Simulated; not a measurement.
# Fe2As2Cr2, a composed functional: a self-consistent calculation at fixed positions

Program: an electronic-structure code (development build), plane waves with its own PAW datasets. The cell is a known structure type with other elements put in, at an estimated volume. It was generated, and needn't be a real material.

## Input

Lengths are in Å, energies in eV and positions fractional. Keys for the starting density, mixing and convergence are left out.

```yaml
crystal:
  lattice:
    - [3.84937799, 0.0, 0.0]
    - [0.0, 3.84937799, 0.0]
    - [0.0, 0.0, 6.06221078]
  atoms:
    - { symbol: Fe, position: [0.0, 0.0, 0.0] }
    - { symbol: Fe, position: [0.5, 0.5, 0.0] }
    - { symbol: As, position: [0.5, 0.0, 0.665] }
    - { symbol: As, position: [0.0, 0.5, 0.335] }
    - { symbol: Cr, position: [0.5, 0.0, 0.25] }
    - { symbol: Cr, position: [0.0, 0.5, 0.75] }
kpoints:
  mp_grid: { grid: [5, 5, 3], shift: [0.0, 0.0, 0.0] }
magnetization:
  spin_polarized: false
scf:
  occupations: { method: fermi_dirac }
  lower_state_search: "off"
hamiltonian:
  pseudopotentials: { kind: paw }
  xc:
    exchange: { pbe: { weight: 1.0, kappa: 0.65, mu: 0.1924 } }
    correlation: pbesol
basis:
  ecutwfc: 420
```

## Result

- Free energy: -25381.5866 eV per cell, -4230.2644 eV per atom (its zero depends on the PAW datasets)
- Energy extrapolated to zero smearing: -25381.4478 eV per cell
- Valence electrons: 90
- k-points at the start of the run: 12
- Spin: not polarised

Electrons near each atom are the smooth valence density's integral over a sphere (radii in Å: Fe 1.40, As 1.40, Cr 1.40). The spheres may overlap, only waves up to 11 Å⁻¹ are summed, and the values aren't ionic charges.

| Atom | Electrons |
|---|---|
| Fe 1 | 15.87 |
| Fe 2 | 15.87 |
| As 3 | 14.07 |
| As 4 | 14.07 |
| Cr 5 | 13.50 |
| Cr 6 | 13.50 |

Long-wave Fourier components of the smooth valence density, as its integral over the cell times exp(-iG·r), in electrons:

| h k l | d, Å | Re | Im |
|---|---|---|---|
| 0 0 1 | 6.062 | 15.6 | 0.00 |
| 0 1 1 | 3.250 | 0.00 | -1.60 |
| 0 1 -1 | 3.250 | 0.00 | 1.60 |
| 1 0 1 | 3.250 | 0.00 | 1.60 |
| 1 0 -1 | 3.250 | 0.00 | -1.60 |
| 0 0 2 | 3.031 | -5.47 | 0.00 |
| 1 1 0 | 2.722 | -14.7 | 0.00 |
| 1 -1 0 | 2.722 | -14.7 | 0.00 |
| 1 1 1 | 2.483 | 29.1 | 0.00 |
| 1 1 -1 | 2.483 | 29.1 | 0.00 |
| 1 -1 1 | 2.483 | 29.1 | 0.00 |
| 1 -1 -1 | 2.483 | 29.1 | 0.00 |
| 0 1 2 | 2.381 | 0.00 | -14.9 |
| 0 1 -2 | 2.381 | 0.00 | 14.9 |

This state isn't known to be the ground state.
